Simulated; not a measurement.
# WBa2ZnO6, a composed functional: a self-consistent calculation at fixed positions

Program: an electronic-structure code (development build), plane waves with its own PAW datasets. The cell is a slab in vacuum. It was generated, and needn't be a real material.

## Input

Lengths are in Å, energies in eV and positions fractional. Keys for the starting density, mixing and convergence are left out.

```yaml
crystal:
  lattice:
    - [5.656821, 0.0, 0.0]
    - [2.945776, 4.971887, 0.0]
    - [0.0, 0.0, 20.63050565]
  atoms:
    - { symbol: W, position: [0.039393, 0.034505, 0.41201123] }
    - { symbol: Ba, position: [0.35642, 0.39503, 0.46454042] }
    - { symbol: Ba, position: [0.017562, 0.056882, 0.57937426] }
    - { symbol: Zn, position: [0.70975, 0.694669, 0.5207532] }
    - { symbol: O, position: [0.898272, 0.336029, 0.4621514] }
    - { symbol: O, position: [0.348407, 0.869154, 0.45748213] }
    - { symbol: O, position: [0.505324, 0.098792, 0.58798877] }
    - { symbol: O, position: [0.057557, 0.509085, 0.5843375] }
    - { symbol: O, position: [0.522165, 0.534032, 0.58439592] }
    - { symbol: O, position: [0.900013, 0.879611, 0.45802655] }
kpoints:
  mp_grid: { grid: [4, 4, 1], shift: [0.0, 0.0, 0.0] }
magnetization:
  spin_polarized: false
scf:
  occupations: { method: fermi_dirac }
  lower_state_search: "off"
hamiltonian:
  pseudopotentials: { kind: paw }
  xc: { exchange: r2scan, correlation: pbe }
efield:
  axis: 3
  dipole_correction: true
basis:
  ecutwfc: 500
```

## Result

- Free energy: -29055.2479 eV per cell, -2905.5248 eV per atom (its zero depends on the PAW datasets)
- Energy extrapolated to zero smearing: -29055.1796 eV per cell
- Valence electrons: 82
- k-points at the start of the run: 10
- Spin: not polarised

Electrons near each atom are the smooth valence density's integral over a sphere (radii in Å: W 1.40, Ba 1.40, Zn 1.40, O 0.95). The spheres may overlap, only waves up to 11 Å⁻¹ are summed, and the values aren't ionic charges.

| Atom | Electrons |
|---|---|
| W 1 | 13.57 |
| Ba 2 | 7.38 |
| Ba 3 | 7.35 |
| Zn 4 | 11.15 |
| O 5 | 5.79 |
| O 6 | 5.81 |
| O 7 | 5.36 |
| O 8 | 5.42 |
| O 9 | 5.43 |
| O 10 | 5.85 |

Long-wave Fourier components of the smooth valence density, as its integral over the cell times exp(-iG·r), in electrons:

| h k l | d, Å | Re | Im |
|---|---|---|---|
| 0 0 1 | 20.631 | -74.1 | 1.57 |
| 0 0 2 | 10.315 | 53.5 | -2.23 |
| 0 0 3 | 6.877 | -27.3 | 1.06 |
| 0 0 4 | 5.158 | 3.50 | 2.34 |
| 0 1 0 | 4.972 | 6.20 | 2.64 |
| 1 1 0 | 4.966 | 5.19 | -8.79 |
| 1 0 0 | 4.867 | 9.76 | 2.72 |
| 0 1 1 | 4.833 | -4.94 | -10.1 |
| 0 1 -1 | 4.833 | -4.29 | 3.22 |
| 1 1 1 | 4.829 | -5.86 | 1.79 |
| 1 1 -1 | 4.829 | -1.22 | 14.6 |
| 1 0 1 | 4.737 | -10.5 | -9.79 |
| 1 0 -1 | 4.737 | -5.77 | 3.06 |
| 0 1 2 | 4.479 | 1.45 | 16.5 |

This state isn't known to be the ground state.
